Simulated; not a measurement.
# F4Ni2, r2SCAN +U: a self-consistent calculation at fixed positions

Program: an electronic-structure code (development build), plane waves with its own PAW datasets. The cell matches entry 2100984 of the Crystallography Open Database, at 0.970 times its volume per atom.

## Input

Lengths are in Å, energies in eV and positions fractional. Keys for the starting density, mixing and convergence are left out.

```yaml
crystal:
  lattice:
    - [4.60267402, 0.0, 0.0]
    - [0.0, 4.60267402, 0.0]
    - [0.0, 0.0, 3.05241319]
  atoms:
    - { symbol: F, position: [0.30369, 0.30369, 0.0], spin: 0.0 }
    - { symbol: F, position: [0.19631, 0.80369, 0.5], spin: 0.0 }
    - { symbol: F, position: [0.69631, 0.69631, 0.0], spin: 0.0 }
    - { symbol: F, position: [0.80369, 0.19631, 0.5], spin: 0.0 }
    - { symbol: Ni, position: [0.0, 0.0, 0.0], spin: 2.0 }
    - { symbol: Ni, position: [0.5, 0.5, 0.5], spin: -2.0 }
kpoints:
  mp_grid: { grid: [4, 4, 6], shift: [0.5, 0.5, 0.5] }
magnetization:
  spin_polarized: true
scf:
  occupations: { method: fermi_dirac }
hamiltonian:
  pseudopotentials: { kind: paw }
  xc: r2scan
  hubbard:
    projectors: all-electron-ortho-atomic
    sites: [{ species: Ni, l: d, u_eff: 4.47 }]
basis:
  ecutwfc: 500
```

## Result

- Free energy: -14930.6064 eV per cell, -2488.4344 eV per atom (its zero depends on the PAW datasets)
- Energy extrapolated to zero smearing: -14930.6064 eV per cell
- Valence electrons: 64
- k-points at the start of the run: 18
- Spin: collinear
- Total spin moment of the cell: about 0.0 μB

Electrons near each atom are the smooth valence density's integral over a sphere (radii in Å: F 0.96, Ni 1.38). The spheres may overlap, only waves up to 11 Å⁻¹ are summed, and the values aren't ionic charges. The spin moments are the program's own, from other spheres that don't overlap.

| Atom | Electrons | Spin moment, μB |
|---|---|---|
| F 1 | 6.79 | -0.03 |
| F 2 | 6.79 | 0.03 |
| F 3 | 6.79 | -0.03 |
| F 4 | 6.79 | 0.03 |
| Ni 5 | 17.66 | 1.76 |
| Ni 6 | 17.66 | -1.76 |

Long-wave Fourier components of the smooth valence density, as its integral over the cell times exp(-iG·r), in electrons:

| h k l | d, Å | Re | Im |
|---|---|---|---|
| 1 1 0 | 3.255 | 30.1 | 0.00 |
| 1 -1 0 | 3.255 | 30.1 | 0.00 |
| 0 1 1 | 2.544 | 18.1 | 0.00 |
| 0 1 -1 | 2.544 | 18.1 | 0.00 |
| 1 0 1 | 2.544 | 18.1 | 0.00 |
| 1 0 -1 | 2.544 | 18.1 | 0.00 |
| 0 2 0 | 2.301 | 8.96 | 0.00 |
| 2 0 0 | 2.301 | 8.96 | 0.00 |
| 1 1 1 | 2.226 | -15.9 | 0.00 |
| 1 1 -1 | 2.226 | -15.9 | 0.00 |
| 1 -1 1 | 2.226 | 15.9 | 0.00 |
| 1 -1 -1 | 2.226 | 15.9 | 0.00 |
| 1 2 0 | 2.058 | 9.75 | 0.00 |
| 1 -2 0 | 2.058 | -9.75 | 0.00 |

This state isn't known to be the ground state.
